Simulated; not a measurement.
# MoNi, PBEsol with spin-orbit coupling: a self-consistent calculation at fixed positions

Program: an electronic-structure code (development build), plane waves with its own PAW datasets. The cell is a known structure type with other elements put in, at an estimated volume. It was generated, and needn't be a real material.

## Input

Lengths are in Å, energies in eV and positions fractional. Keys for the starting density, mixing and convergence are left out.

```yaml
crystal:
  lattice:
    - [0.0, 2.219327, 2.219327]
    - [2.219327, 0.0, 2.219327]
    - [2.219327, 2.219327, 0.0]
  atoms:
    - { symbol: Mo, position: [0.0, 0.0, 0.0] }
    - { symbol: Ni, position: [0.5, 0.5, 0.5] }
kpoints:
  mp_grid: { grid: [7, 7, 7], shift: [0.0, 0.0, 0.0] }
magnetization:
  noncollinear: true
  spin_orbit: true
scf:
  occupations: { method: cold, width: 0.0281 }
hamiltonian:
  pseudopotentials: { kind: paw_fr }
  xc: pbesol
basis:
  ecutwfc: 420
```

## Result

- Free energy: -10700.5628 eV per cell, -5350.2814 eV per atom (its zero depends on the PAW datasets)
- Energy extrapolated to zero smearing: -10700.5628 eV per cell
- Valence electrons: 32
- k-points at the start of the run: 20
- Spin: spinor wavefunctions, with every site's spin moment under 0.01 μB

Electrons near each atom are the smooth valence density's integral over a sphere (radii in Å: Mo 1.40, Ni 1.38). The spheres may overlap, only waves up to 11 Å⁻¹ are summed, and the values aren't ionic charges.

| Atom | Electrons |
|---|---|
| Mo 1 | 13.57 |
| Ni 2 | 19.60 |

Long-wave Fourier components of the smooth valence density, as the integral over the cell of the density times exp(-iG·r), in electrons:

| h k l | d, Å | Re | Im |
|---|---|---|---|
| 0 0 1 | 2.563 | -6.07 | 0.00 |
| 0 1 0 | 2.563 | -6.07 | 0.00 |
| 1 0 0 | 2.563 | -6.07 | 0.00 |
| 1 1 1 | 2.563 | -6.07 | 0.00 |
| 0 1 1 | 2.219 | 16.5 | 0.00 |
| 1 0 1 | 2.219 | 16.5 | 0.00 |
| 1 1 0 | 2.219 | 16.5 | 0.00 |
| 0 1 -1 | 1.569 | 10.7 | 0.00 |
| 1 0 -1 | 1.569 | 10.7 | 0.00 |
| 1 1 2 | 1.569 | 10.7 | 0.00 |
| 1 2 1 | 1.569 | 10.7 | 0.00 |
| 1 -1 0 | 1.569 | 10.7 | 0.00 |
| 2 1 1 | 1.569 | 10.7 | 0.00 |
| 0 1 2 | 1.338 | -5.13 | 0.00 |

This state isn't known to be the ground state.
